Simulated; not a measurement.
# Au3Sb8, PBE: a self-consistent calculation at fixed positions

Program: an electronic-structure code (development build), plane waves with its own PAW datasets. The cell is a crystal's, with a point defect. It was generated, and needn't be a real material.

## Input

Lengths are in Å, energies in eV and positions fractional. Keys for the starting density, mixing and convergence are left out.

```yaml
crystal:
  lattice:
    - [6.383851, 0.101452, -0.001215]
    - [0.101452, 6.942432, 0.013825]
    - [-0.001215, 0.013825, 6.816337]
  atoms:
    - { symbol: Au, position: [0.513543, 0.993402, 0.522373] }
    - { symbol: Au, position: [0.539836, 0.481174, 0.984976] }
    - { symbol: Au, position: [0.000989, 0.513079, 0.490115] }
    - { symbol: Sb, position: [0.384698, 0.34997, 0.404856] }
    - { symbol: Sb, position: [0.104095, 0.606372, 0.855199] }
    - { symbol: Sb, position: [0.853206, 0.144754, 0.617513] }
    - { symbol: Sb, position: [0.678003, 0.918705, 0.100946] }
    - { symbol: Sb, position: [0.602911, 0.661275, 0.589049] }
    - { symbol: Sb, position: [0.897659, 0.358229, 0.125813] }
    - { symbol: Sb, position: [0.101402, 0.879008, 0.36174] }
    - { symbol: Sb, position: [0.389236, 0.152226, 0.866549] }
kpoints:
  mp_grid: { grid: [3, 3, 3], shift: [0.0, 0.0, 0.5] }
magnetization:
  spin_polarized: false
scf:
  occupations: { method: fermi_dirac }
  lower_state_search: "off"
hamiltonian:
  pseudopotentials: { kind: paw }
  xc: pbe
basis:
  ecutwfc: 420
```

## Result

- Free energy: -91321.5063 eV per cell, -8301.9551 eV per atom (its zero depends on the PAW datasets)
- Energy extrapolated to zero smearing: -91321.3975 eV per cell
- Valence electrons: 177
- k-points at the start of the run: 14
- Spin: not polarised

Electrons near each atom are the smooth valence density's integral over a sphere (radii in Å: Au 1.40, Sb 1.40). The spheres may overlap, only waves up to 11 Å⁻¹ are summed, and the values aren't ionic charges.

| Atom | Electrons |
|---|---|
| Au 1 | 18.18 |
| Au 2 | 17.87 |
| Au 3 | 17.97 |
| Sb 4 | 13.05 |
| Sb 5 | 13.00 |
| Sb 6 | 13.07 |
| Sb 7 | 12.91 |
| Sb 8 | 13.18 |
| Sb 9 | 13.07 |
| Sb 10 | 12.96 |
| Sb 11 | 13.06 |

Long-wave Fourier components of the smooth valence density, as its integral over the cell times exp(-iG·r), in electrons:

| h k l | d, Å | Re | Im |
|---|---|---|---|
| 0 1 0 | 6.940 | -13.6 | -7.16 |
| 0 0 1 | 6.816 | -20.4 | 4.36 |
| 1 0 0 | 6.382 | -13.0 | 10.6 |
| 0 1 1 | 4.873 | -13.0 | -8.98 |
| 0 1 -1 | 4.853 | -13.5 | -4.03 |
| 1 1 0 | 4.771 | -18.5 | 10.9 |
| 1 0 -1 | 4.660 | -11.2 | 14.5 |
| 1 0 1 | 4.657 | -6.83 | -5.22 |
| 1 -1 0 | 4.628 | -16.2 | -0.62 |
| 1 1 1 | 3.913 | 11.7 | -3.71 |
| 1 1 -1 | 3.904 | 14.5 | 5.98 |
| 1 -1 -1 | 3.834 | 13.9 | -0.28 |
| 1 -1 1 | 3.823 | 10.1 | -9.09 |
| 0 2 0 | 3.470 | 31.5 | 2.02 |

This state isn't known to be the ground state.
